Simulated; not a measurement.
# Ru2Ni2Co2, r2SCAN: a self-consistent calculation at fixed positions

Program: an electronic-structure code (development build), plane waves with its own PAW datasets. The cell is a known structure type with other elements put in, at an estimated volume. It was generated, and needn't be a real material.

## Input

Lengths are in Å, energies in eV and positions fractional. Keys for the starting density, mixing and convergence are left out.

```yaml
crystal:
  lattice:
    - [1.897648, 3.286819, 0.0]
    - [-1.897648, 3.286819, 0.0]
    - [0.0, 0.0, 4.79755]
  atoms:
    - { symbol: Ru, position: [0.3333, 0.3334, 0.25] }
    - { symbol: Ru, position: [0.6666, 0.6667, 0.75] }
    - { symbol: Ni, position: [0.3333, 0.3334, 0.75] }
    - { symbol: Ni, position: [0.6666, 0.6667, 0.25] }
    - { symbol: Co, position: [0.0, 0.0, 0.0] }
    - { symbol: Co, position: [0.0, 0.0, 0.5] }
kpoints:
  mp_grid: { grid: [6, 6, 4], shift: [0.0, 0.0, 0.0] }
magnetization:
  spin_polarized: false
scf:
  occupations: { method: fermi_dirac, width: 0.0549 }
  lower_state_search: "off"
hamiltonian:
  pseudopotentials: { kind: paw }
  xc: r2scan
basis:
  ecutwfc: 500
```

## Result

- Free energy: -33730.2911 eV per cell, -5621.7152 eV per atom (its zero depends on the PAW datasets)
- Energy extrapolated to zero smearing: -33730.2541 eV per cell
- Valence electrons: 102
- k-points at the start of the run: 39
- Spin: not polarised

Electrons near each atom are the smooth valence density's integral over a sphere (radii in Å: Ru 1.40, Ni 1.38, Co 1.39). The spheres may overlap, only waves up to 11 Å⁻¹ are summed, and the values aren't ionic charges.

| Atom | Electrons |
|---|---|
| Ru 1 | 16.04 |
| Ru 2 | 16.04 |
| Ni 3 | 19.16 |
| Ni 4 | 19.16 |
| Co 5 | 17.64 |
| Co 6 | 17.64 |

Long-wave Fourier components of the smooth valence density, as its integral over the cell times exp(-iG·r), in electrons:

| h k l | d, Å | Re | Im |
|---|---|---|---|
| 0 1 0 | 3.287 | 1.77 | 0.01 |
| 1 0 0 | 3.287 | 1.77 | -0.01 |
| 1 1 0 | 3.287 | 1.78 | 0.00 |
| 0 1 1 | 2.712 | 7.27 | 0.00 |
| 0 1 -1 | 2.712 | -7.27 | 0.00 |
| 1 0 1 | 2.712 | 7.27 | 0.00 |
| 1 0 -1 | 2.712 | -7.27 | 0.00 |
| 1 1 1 | 2.712 | -7.27 | 0.00 |
| 1 1 -1 | 2.712 | 7.27 | 0.00 |
| 0 0 2 | 2.399 | -17.0 | 0.00 |
| 0 1 2 | 1.938 | 34.2 | 0.00 |
| 0 1 -2 | 1.938 | 34.2 | 0.00 |
| 1 0 2 | 1.938 | 34.2 | 0.00 |
| 1 0 -2 | 1.938 | 34.2 | 0.00 |

This state isn't known to be the ground state.
